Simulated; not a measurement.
# Ge2O8Cd2Li4, PBE: a self-consistent calculation at fixed positions

Program: an electronic-structure code (development build), plane waves with its own PAW datasets. The cell is strained, with displaced atoms. It was generated, and needn't be a real material.

## Input

Lengths are in Å, energies in eV and positions fractional. Keys for the starting density, mixing and convergence are left out.

```yaml
crystal:
  lattice:
    - [6.85269, -0.265611, -0.036875]
    - [-0.218809, 5.534447, 0.041076]
    - [-0.028489, 0.038523, 5.123598]
  atoms:
    - { symbol: Ge, position: [0.501247, 0.187372, 0.005056] }
    - { symbol: Ge, position: [0.989362, 0.812928, 0.51329] }
    - { symbol: O, position: [0.518794, 0.198802, 0.347417] }
    - { symbol: O, position: [0.012467, 0.804145, 0.886097] }
    - { symbol: O, position: [0.2862, 0.357584, 0.894692] }
    - { symbol: O, position: [0.215342, 0.662376, 0.367784] }
    - { symbol: O, position: [0.709852, 0.323958, 0.875313] }
    - { symbol: O, position: [0.7751, 0.670087, 0.395769] }
    - { symbol: Cd, position: [0.99037, 0.179072, 0.983043] }
    - { symbol: Cd, position: [0.497768, 0.826123, 0.498205] }
    - { symbol: Li, position: [0.252535, 0.338431, 0.515671] }
    - { symbol: Li, position: [0.249066, 0.65631, 0.01836] }
    - { symbol: Li, position: [0.723973, 0.302093, 0.530668] }
    - { symbol: Li, position: [0.763061, 0.67933, 0.006259] }
    - { symbol: O, position: [0.984623, 0.170202, 0.45244] }
    - { symbol: O, position: [0.493799, 0.831662, 0.926132] }
kpoints:
  mp_grid: { grid: [3, 3, 4], shift: [0.0, 0.0, 0.5] }
magnetization:
  spin_polarized: false
scf:
  occupations: { method: fermi_dirac }
  lower_state_search: "off"
hamiltonian:
  pseudopotentials: { kind: paw }
  xc: pbe
basis:
  ecutwfc: 420
```

## Result

- Free energy: -30463.4731 eV per cell, -1903.9671 eV per atom (its zero depends on the PAW datasets)
- Energy extrapolated to zero smearing: -30463.4730 eV per cell
- Valence electrons: 128
- k-points at the start of the run: 18
- Spin: not polarised

Electrons near each atom are the smooth valence density's integral over a sphere (radii in Å: Ge 1.40, O 0.95, Cd 1.40, Li 1.40). The spheres may overlap, only waves up to 11 Å⁻¹ are summed, and the values aren't ionic charges.

| Atom | Electrons |
|---|---|
| Ge 1 | 14.39 |
| Ge 2 | 13.85 |
| O 3 | 5.76 |
| O 4 | 5.67 |
| O 5 | 5.67 |
| O 6 | 5.64 |
| O 7 | 5.80 |
| O 8 | 5.74 |
| Cd 9 | 18.71 |
| Cd 10 | 18.80 |
| Li 11 | 3.38 |
| Li 12 | 4.28 |
| Li 13 | 4.31 |
| Li 14 | 3.42 |
| O 15 | 5.58 |
| O 16 | 5.60 |

Long-wave Fourier components of the smooth valence density, as the integral over the cell of the density times exp(-iG·r), in electrons:

| h k l | d, Å | Re | Im |
|---|---|---|---|
| 1 0 0 | 6.837 | -0.89 | 2.30 |
| 0 1 0 | 5.521 | 17.7 | -0.16 |
| 0 0 1 | 5.123 | 0.81 | 2.34 |
| 1 -1 0 | 4.469 | -2.66 | 6.00 |
| 1 1 0 | 4.140 | 2.50 | -0.38 |
| 1 0 -1 | 4.120 | 4.81 | -5.74 |
| 1 0 1 | 4.080 | 3.64 | 1.96 |
| 0 1 1 | 3.783 | 1.55 | -36.6 |
| 0 1 -1 | 3.729 | -3.38 | -38.1 |
| 2 0 0 | 3.418 | 42.5 | 1.69 |
| 1 -1 -1 | 3.399 | 4.26 | -3.76 |
| 1 -1 1 | 3.338 | 1.43 | 2.53 |
| 1 1 1 | 3.228 | 7.81 | 4.99 |
| 1 1 -1 | 3.213 | 3.14 | -1.61 |

This state isn't known to be the ground state.
